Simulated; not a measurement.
# O3VCu, r2SCAN +U: a self-consistent calculation at fixed positions

Program: an electronic-structure code (development build), plane waves with its own PAW datasets. The cell matches entry 1526340 of the Crystallography Open Database, at 1.020 times its volume per atom.

## Input

Lengths are in Å, energies in eV and positions fractional. Keys for the starting density, mixing and convergence are left out.

```yaml
crystal:
  lattice:
    - [4.9978728, 0.0, 0.0]
    - [2.39005151, 4.88518258, 0.0]
    - [-2.42238678, 1.15437513, 4.1575887]
  atoms:
    - { symbol: O, position: [0.3546, 0.2248, 0.9717] }
    - { symbol: V, position: [0.2087, 0.9368, 0.852] }
    - { symbol: O, position: [0.0112, 0.7636, 0.5628] }
    - { symbol: O, position: [0.2734, 0.7679, 0.2073] }
    - { symbol: Cu, position: [0.2214, 0.429, 0.3612] }
kpoints:
  mp_grid: { grid: [5, 4, 4], shift: [0.0, 0.5, 0.0] }
magnetization:
  spin_polarized: true
scf:
  occupations: { method: cold, width: 0.0914 }
hamiltonian:
  pseudopotentials: { kind: paw }
  xc: r2scan
  hubbard:
    projectors: all-electron-ortho-atomic
    sites:
      - { species: Cu, l: d, u_eff: 2.09 }
      - { species: V, l: d, u_eff: 5.96 }
basis:
  ecutwfc: 500
```

## Result

- Free energy: -11243.8475 eV per cell, -2248.7695 eV per atom (its zero depends on the PAW datasets)
- Energy extrapolated to zero smearing: -11243.8475 eV per cell
- Valence electrons: 50
- k-points at the start of the run: 40
- Spin: collinear
- Total spin moment of the cell: about 0.0 μB

Electrons near each atom are the smooth valence density's integral over a sphere (radii in Å: O 0.95, V 1.40, Cu 1.40). The spheres may overlap, only waves up to 11 Å⁻¹ are summed, and the values aren't ionic charges. The spin moments are the program's own, from other spheres that don't overlap.

| Atom | Electrons | Spin moment, μB |
|---|---|---|
| O 1 | 5.41 | -0.71 |
| V 2 | 12.65 | 1.41 |
| O 3 | 5.54 | -0.54 |
| O 4 | 5.57 | -0.48 |
| Cu 5 | 17.88 | -0.33 |

Long-wave Fourier components of the smooth valence density, as the integral over the cell of the density times exp(-iG·r), in electrons:

| h k l | d, Å | Re | Im |
|---|---|---|---|
| 0 1 0 | 4.707 | -3.68 | 2.38 |
| 0 0 1 | 4.158 | -2.82 | -6.74 |
| 1 0 -1 | 4.118 | 0.25 | -2.57 |
| 1 1 0 | 4.117 | -2.17 | 11.8 |
| 1 0 0 | 3.772 | 6.42 | -33.8 |
| 1 1 -1 | 3.651 | -6.33 | -21.3 |
| 0 1 1 | 3.636 | 10.4 | 15.5 |
| 0 1 -1 | 2.770 | 16.8 | -16.4 |
| 1 -1 -1 | 2.740 | -20.0 | -13.2 |
| 1 2 0 | 2.692 | 17.5 | -1.57 |
| 1 1 1 | 2.510 | 14.8 | -6.85 |
| 2 1 -1 | 2.498 | -13.2 | -4.35 |
| 1 0 -2 | 2.474 | -18.2 | 3.65 |
| 1 -1 0 | 2.412 | 1.45 | -0.63 |

This state isn't known to be the ground state.
